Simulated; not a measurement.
# NiCrMoS4, PBE: a self-consistent calculation at fixed positions

Program: an electronic-structure code (development build), plane waves with its own PAW datasets. The cell is a crystal's, with a point defect. It was generated, and needn't be a real material.

## Input

Lengths are in Å, energies in eV and positions fractional. Keys for the starting density, mixing and convergence are left out.

```yaml
crystal:
  lattice:
    - [0.00057, 3.442816, -0.002442]
    - [5.93662, 0.00099, -0.022231]
    - [-2.845171, 1.724907, -5.583227]
  atoms:
    - { symbol: Ni, position: [0.464198, 0.512971, 0.997235] }
    - { symbol: Cr, position: [0.171669, 0.771369, 0.514587] }
    - { symbol: Mo, position: [0.806969, 0.262595, 0.491612] }
    - { symbol: S, position: [0.879789, 0.479944, 0.254289] }
    - { symbol: S, position: [0.192694, 0.5127, 0.735716] }
    - { symbol: S, position: [0.375626, 0.922973, 0.250248] }
    - { symbol: S, position: [0.589769, 0.02032, 0.737516] }
kpoints:
  mp_grid: { grid: [6, 4, 3], shift: [0.0, 0.0, 0.0] }
magnetization:
  spin_polarized: false
scf:
  occupations: { method: fermi_dirac }
  lower_state_search: "off"
hamiltonian:
  pseudopotentials: { kind: paw }
  xc: pbe
total_charge: 1
basis:
  ecutwfc: 420
```

## Result

- Free energy: -17795.4015 eV per cell, -2542.2002 eV per atom (its zero depends on the PAW datasets)
- Energy extrapolated to zero smearing: -17795.2817 eV per cell
- Valence electrons: 69
- k-points at the start of the run: 38
- Spin: not polarised

Electrons near each atom are the smooth valence density's integral over a sphere (radii in Å: Ni 1.38, Cr 1.40, Mo 1.40, S 1.32). The spheres may overlap, only waves up to 11 Å⁻¹ are summed, and the values aren't ionic charges.

| Atom | Electrons |
|---|---|
| Ni 1 | 17.76 |
| Cr 2 | 13.66 |
| Mo 3 | 12.66 |
| S 4 | 5.43 |
| S 5 | 5.59 |
| S 6 | 5.41 |
| S 7 | 5.33 |

Long-wave Fourier components of the smooth valence density, as its integral over the cell times exp(-iG·r), in electrons:

| h k l | d, Å | Re | Im |
|---|---|---|---|
| 0 0 1 | 5.593 | -8.11 | 0.77 |
| 0 1 0 | 5.299 | -15.9 | 3.37 |
| 0 1 -1 | 5.188 | -16.7 | 0.22 |
| 1 0 1 | 3.292 | -18.9 | -3.77 |
| 1 0 0 | 3.289 | -7.51 | -5.29 |
| 0 1 1 | 3.194 | -14.6 | -0.13 |
| 0 1 -2 | 3.121 | -15.2 | 2.65 |
| 1 1 0 | 2.978 | 23.9 | 1.66 |
| 1 -1 1 | 2.978 | 22.9 | 8.32 |
| 0 2 -1 | 2.967 | 25.5 | -6.76 |
| 0 0 2 | 2.796 | 19.9 | -1.09 |
| 0 2 0 | 2.650 | 4.82 | 2.72 |
| 1 1 1 | 2.644 | -8.18 | 1.89 |
| 1 -1 0 | 2.641 | -7.26 | 1.53 |

This state isn't known to be the ground state.
